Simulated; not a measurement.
# Li2O6V4, PBE +U: a self-consistent calculation at fixed positions

Program: an electronic-structure code (development build), plane waves with its own PAW datasets. The cell is a known structure type with other elements put in, at an estimated volume. It was generated, and needn't be a real material.

## Input

Lengths are in Å, energies in eV and positions fractional. Keys for the starting density, mixing and convergence are left out.

```yaml
crystal:
  lattice:
    - [1.47459705, 2.55407783, 0.0]
    - [-1.47459705, 2.55407783, 7.52833369]
    - [2.94919411, 0.0, 7.52833369]
  atoms:
    - { symbol: Li, position: [0.25, 0.75, 0.75] }
    - { symbol: Li, position: [0.75, 0.25, 0.25] }
    - { symbol: O, position: [0.1675, 0.49917, 0.16583] }
    - { symbol: O, position: [0.6675, 0.99917, 0.66583] }
    - { symbol: O, position: [0.3325, 0.00083, 0.33417] }
    - { symbol: O, position: [0.8325, 0.50083, 0.83417] }
    - { symbol: O, position: [0.0, 0.0, 0.0] }
    - { symbol: O, position: [0.5, 0.5, 0.5] }
    - { symbol: V, position: [0.41765, 0.24902, 0.91568] }
    - { symbol: V, position: [0.91765, 0.74902, 0.41568] }
    - { symbol: V, position: [0.08235, 0.25098, 0.58432] }
    - { symbol: V, position: [0.58235, 0.75098, 0.08432] }
kpoints:
  mp_grid: { grid: [6, 4, 4], shift: [0.0, 0.5, 0.5] }
magnetization:
  spin_polarized: true
scf:
  occupations: { method: fermi_dirac }
hamiltonian:
  pseudopotentials: { kind: paw }
  xc: pbe
  hubbard:
    projectors: all-electron-ortho-atomic
    sites: [{ species: V, l: d, u_eff: 3.53 }]
basis:
  ecutwfc: 420
```

## Result

- Free energy: -15463.6556 eV per cell, -1288.6380 eV per atom (its zero depends on the PAW datasets)
- Energy extrapolated to zero smearing: -15463.6060 eV per cell
- Valence electrons: 94
- k-points at the start of the run: 48 (the crystal's symmetry wasn't imposed)
- Spin: collinear
- Total spin moment of the cell: about 0.0 μB

Electrons near each atom are the smooth valence density's integral over a sphere (radii in Å: Li 1.40, O 0.95, V 1.40). The spheres may overlap, only waves up to 11 Å⁻¹ are summed, and the values aren't ionic charges. The spin moments are the program's own, from other spheres that don't overlap.

| Atom | Electrons | Spin moment, μB |
|---|---|---|
| Li 1 | 3.36 | 0.00 |
| Li 2 | 3.36 | 0.00 |
| O 3 | 5.68 | -0.04 |
| O 4 | 5.68 | 0.04 |
| O 5 | 5.68 | 0.04 |
| O 6 | 5.68 | -0.04 |
| O 7 | 5.84 | -0.01 |
| O 8 | 5.84 | 0.01 |
| V 9 | 12.47 | 1.87 |
| V 10 | 12.47 | -1.87 |
| V 11 | 12.47 | -1.87 |
| V 12 | 12.47 | 1.87 |

Long-wave Fourier components of the smooth valence density, as its integral over the cell times exp(-iG·r), in electrons:

| h k l | d, Å | Re | Im |
|---|---|---|---|
| 0 1 1 | 7.528 | 18.4 | 0.00 |
| 0 2 2 | 3.764 | -13.8 | 0.00 |
| 1 1 0 | 2.554 | -11.3 | 0.00 |
| 0 1 -1 | 2.554 | -11.3 | 0.00 |
| 1 0 1 | 2.554 | -11.3 | 0.00 |
| 0 3 3 | 2.509 | -8.85 | 0.00 |
| 1 0 -1 | 2.419 | -8.68 | 0.00 |
| 1 2 1 | 2.419 | 10.5 | 0.00 |
| 0 0 2 | 2.419 | 10.3 | 0.00 |
| 0 2 0 | 2.419 | -8.62 | 0.00 |
| 1 1 2 | 2.419 | -8.68 | 0.00 |
| 1 -1 0 | 2.419 | 10.5 | 0.00 |
| 1 -1 -2 | 2.114 | -9.91 | 0.00 |
| 1 3 2 | 2.114 | 47.3 | 0.00 |

This state isn't known to be the ground state.
